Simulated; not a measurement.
# O6Ba2B2Ca, r2SCAN: a self-consistent calculation at fixed positions

Program: an electronic-structure code (development build), plane waves with its own PAW datasets. The cell is a slab in vacuum. It was generated, and needn't be a real material.

## Input

Lengths are in Å, energies in eV and positions fractional. Keys for the starting density, mixing and convergence are left out.

```yaml
crystal:
  lattice:
    - [5.343725, 0.0, 0.0]
    - [2.858295, -6.060259, 0.0]
    - [0.0, 0.0, 20.79591205]
  atoms:
    - { symbol: O, position: [0.195291, 0.794715, 0.44122066] }
    - { symbol: O, position: [0.570062, 0.065258, 0.50522889] }
    - { symbol: Ba, position: [0.965489, 0.173099, 0.53540428] }
    - { symbol: Ba, position: [0.745652, 0.647518, 0.40873418] }
    - { symbol: O, position: [0.030088, 0.600353, 0.52329759] }
    - { symbol: O, position: [0.19416, 0.271963, 0.41239326] }
    - { symbol: O, position: [0.651579, 0.262544, 0.4114] }
    - { symbol: O, position: [0.456219, 0.603647, 0.53988619] }
    - { symbol: B, position: [0.197452, 0.674526, 0.4983356] }
    - { symbol: B, position: [0.469043, 0.197822, 0.44767685] }
    - { symbol: Ca, position: [0.656086, 0.83387, 0.59126582] }
kpoints:
  mp_grid: { grid: [4, 3, 1], shift: [0.5, 0.0, 0.0] }
magnetization:
  spin_polarized: false
scf:
  occupations: { method: fermi_dirac }
  lower_state_search: "off"
hamiltonian:
  pseudopotentials: { kind: paw }
  xc: r2scan
efield:
  axis: 3
  dipole_correction: true
basis:
  ecutwfc: 500
```

## Result

- Free energy: -17484.4007 eV per cell, -1589.4910 eV per atom (its zero depends on the PAW datasets)
- Energy extrapolated to zero smearing: -17484.3394 eV per cell
- Valence electrons: 72
- k-points at the start of the run: 6
- Spin: not polarised

Electrons near each atom are the smooth valence density's integral over a sphere (radii in Å: O 0.95, Ba 1.40, B 1.15, Ca 1.40). The spheres may overlap, only waves up to 11 Å⁻¹ are summed, and the values aren't ionic charges.

| Atom | Electrons |
|---|---|
| O 1 | 5.75 |
| O 2 | 5.81 |
| Ba 3 | 7.31 |
| Ba 4 | 7.31 |
| O 5 | 5.92 |
| O 6 | 5.63 |
| O 7 | 5.68 |
| O 8 | 5.69 |
| B 9 | 4.98 |
| B 10 | 4.28 |
| Ca 11 | 8.41 |

Long-wave Fourier components of the smooth valence density, as the integral over the cell of the density times exp(-iG·r), in electrons:

| h k l | d, Å | Re | Im |
|---|---|---|---|
| 0 0 1 | 20.796 | -65.1 | -4.81 |
| 0 0 2 | 10.398 | 47.1 | 7.49 |
| 0 0 3 | 6.932 | -24.6 | -6.55 |
| 0 1 0 | 6.060 | -0.87 | 4.89 |
| 0 1 1 | 5.818 | -4.69 | -1.11 |
| 0 1 -1 | 5.818 | 6.13 | -7.67 |
| 0 1 2 | 5.236 | 8.58 | -1.61 |
| 0 1 -2 | 5.236 | -9.21 | 7.92 |
| 0 0 4 | 5.199 | 4.45 | 2.05 |
| 1 1 0 | 4.944 | -5.11 | 2.23 |
| 1 0 0 | 4.833 | -3.92 | 5.14 |
| 1 1 1 | 4.810 | 4.20 | -4.03 |
| 1 1 -1 | 4.810 | 3.09 | -1.40 |
| 1 0 1 | 4.708 | 0.89 | -4.64 |

This state isn't known to be the ground state.
